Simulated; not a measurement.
# B4Sm2, PBEsol +U with spin-orbit coupling: a self-consistent calculation at fixed positions

Program: an electronic-structure code (development build), plane waves with its own PAW datasets. The cell is a known structure type with other elements put in, then strained and with its atoms displaced. It was generated, and needn't be a real material.

## Input

Lengths are in Å, energies in eV and positions fractional. Keys for the starting density, mixing and convergence are left out.

```yaml
crystal:
  lattice:
    - [5.572738, -0.057201, -0.190954]
    - [-0.035281, 3.319797, -0.057332]
    - [-0.166288, -0.080945, 4.8458]
  atoms:
    - { symbol: B, position: [0.07209, 0.221483, 0.631841] }
    - { symbol: B, position: [0.425452, 0.210704, 0.642118] }
    - { symbol: B, position: [0.532068, 0.753454, 0.364001] }
    - { symbol: B, position: [0.940986, 0.718634, 0.338886] }
    - { symbol: Sm, position: [0.24663, 0.259491, 0.147123] }
    - { symbol: Sm, position: [0.767951, 0.774865, 0.864472] }
kpoints:
  mp_grid: { grid: [3, 5, 4], shift: [0.5, 0.0, 0.0] }
magnetization:
  noncollinear: true
  spin_orbit: true
scf:
  occupations: { method: gaussian, width: 0.0982 }
hamiltonian:
  pseudopotentials: { kind: paw_fr }
  xc: pbesol
  hubbard:
    projectors: all-electron-ortho-atomic
    sites: [{ species: Sm, l: f, u: 2.41, j: 0.44 }]
basis:
  ecutwfc: 420
```

## Result

- Free energy: -16906.5717 eV per cell, -2817.7619 eV per atom (its zero depends on the PAW datasets)
- Energy extrapolated to zero smearing: -16906.5549 eV per cell
- Valence electrons: 44
- k-points at the start of the run: 31
- Spin: spinor wavefunctions, with every site's spin moment under 0.01 μB

Electrons near each atom are the smooth valence density's integral over a sphere (radii in Å: B 1.15, Sm 1.40). The spheres may overlap, only waves up to 11 Å⁻¹ are summed, and the values aren't ionic charges.

| Atom | Electrons |
|---|---|
| B 1 | 2.57 |
| B 2 | 2.58 |
| B 3 | 2.52 |
| B 4 | 2.51 |
| Sm 5 | 14.06 |
| Sm 6 | 13.95 |

Eigenvalues of the Hubbard occupation matrices (spin and orbital together):

- Sm 5 4f: 0.01 0.01 0.01 0.01 0.01 0.01 0.02 0.02 0.85 0.85 0.90 0.90 0.94 0.94
- Sm 6 4f: 0.01 0.01 0.01 0.01 0.01 0.01 0.02 0.02 0.85 0.85 0.92 0.92 0.94 0.94

Long-wave Fourier components of the smooth valence density, as its integral over the cell times exp(-iG·r), in electrons:

| h k l | d, Å | Re | Im |
|---|---|---|---|
| 1 0 0 | 5.562 | 1.64 | -0.89 |
| 0 0 1 | 4.835 | 9.85 | -0.77 |
| 1 0 -1 | 3.780 | 15.4 | 0.46 |
| 1 0 1 | 3.530 | -12.6 | 1.50 |
| 0 1 0 | 3.318 | 1.32 | -0.09 |
| 1 -1 0 | 2.878 | 18.1 | 0.82 |
| 1 1 0 | 2.821 | -18.1 | 2.07 |
| 0 1 -1 | 2.781 | 8.95 | -1.35 |
| 2 0 0 | 2.781 | -12.5 | 1.84 |
| 0 1 1 | 2.692 | -8.15 | 2.42 |
| 1 1 -1 | 2.509 | -6.87 | 1.34 |
| 2 0 -1 | 2.486 | -9.00 | 0.70 |
| 1 -1 -1 | 2.479 | 8.03 | 0.43 |
| 1 -1 1 | 2.467 | 8.52 | 0.49 |

A later search on this cell and these settings reached a state 740 meV per atom lower, so the state above isn't the ground state. An open f shell has many self-consistent states, and a run often ends in a higher one.
